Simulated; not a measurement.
# O2P, r2SCAN: a self-consistent calculation at fixed positions

Program: an electronic-structure code (development build), plane waves with its own PAW datasets. The system is an isolated atom, molecule or cluster in a periodic box.

## Input

Lengths are in Å, energies in eV and positions fractional. Keys for the starting density, mixing and convergence are left out.

```yaml
crystal:
  lattice:
    - [9.77749, 0.0, 0.0]
    - [0.0, 9.605838, 0.0]
    - [0.0, 0.0, 10.141862]
  atoms:
    - { symbol: O, position: [0.432011854, 0.439731736, 0.583509253] }
    - { symbol: P, position: [0.48864341, 0.560268264, 0.542800828] }
    - { symbol: O, position: [0.567988146, 0.527451528, 0.416490747] }
kpoints:
  mp_grid: { grid: [1, 1, 1], shift: [0.0, 0.0, 0.0] }
magnetization:
  spin_polarized: false
scf:
  occupations: { method: fermi_dirac, width: 0.0572 }
  lower_state_search: "off"
hamiltonian:
  pseudopotentials: { kind: paw }
  xc: r2scan
total_charge: 1
basis:
  ecutwfc: 500
```

## Result

- Free energy: -1882.3646 eV per cell, -627.4549 eV per atom (its zero depends on the PAW datasets)
- Energy extrapolated to zero smearing: -1882.3365 eV per cell
- Valence electrons: 16
- k-points at the start of the run: 1
- Spin: not polarised

Electrons near each atom are the smooth valence density's integral over a sphere (radii in Å: O 0.95, P 1.39). The spheres may overlap, only waves up to 11 Å⁻¹ are summed, and the values aren't ionic charges.

| Atom | Electrons |
|---|---|
| O 1 | 5.86 |
| P 2 | 7.46 |
| O 3 | 5.56 |

Long-wave Fourier components of the smooth valence density, as its integral over the cell times exp(-iG·r), in electrons:

| h k l | d, Å | Re | Im |
|---|---|---|---|
| 0 0 1 | 10.142 | -13.6 | 0.93 |
| 1 0 0 | 9.777 | -14.2 | -0.26 |
| 0 1 0 | 9.606 | -14.6 | 0.08 |
| 1 0 1 | 7.039 | 14.6 | -0.64 |
| 1 0 -1 | 7.039 | 9.67 | 1.06 |
| 0 1 1 | 6.974 | 13.7 | -0.80 |
| 0 1 -1 | 6.974 | 11.1 | 0.53 |
| 1 1 0 | 6.852 | 11.7 | 0.00 |
| 1 -1 0 | 6.852 | 14.2 | 0.23 |
| 1 1 1 | 5.678 | -13.4 | 0.49 |
| 1 1 -1 | 5.678 | -6.58 | -0.34 |
| 1 -1 1 | 5.678 | -13.2 | 0.56 |
| 1 -1 -1 | 5.678 | -11.0 | -1.05 |
| 0 0 2 | 5.071 | 7.81 | -1.40 |

This state isn't known to be the ground state.
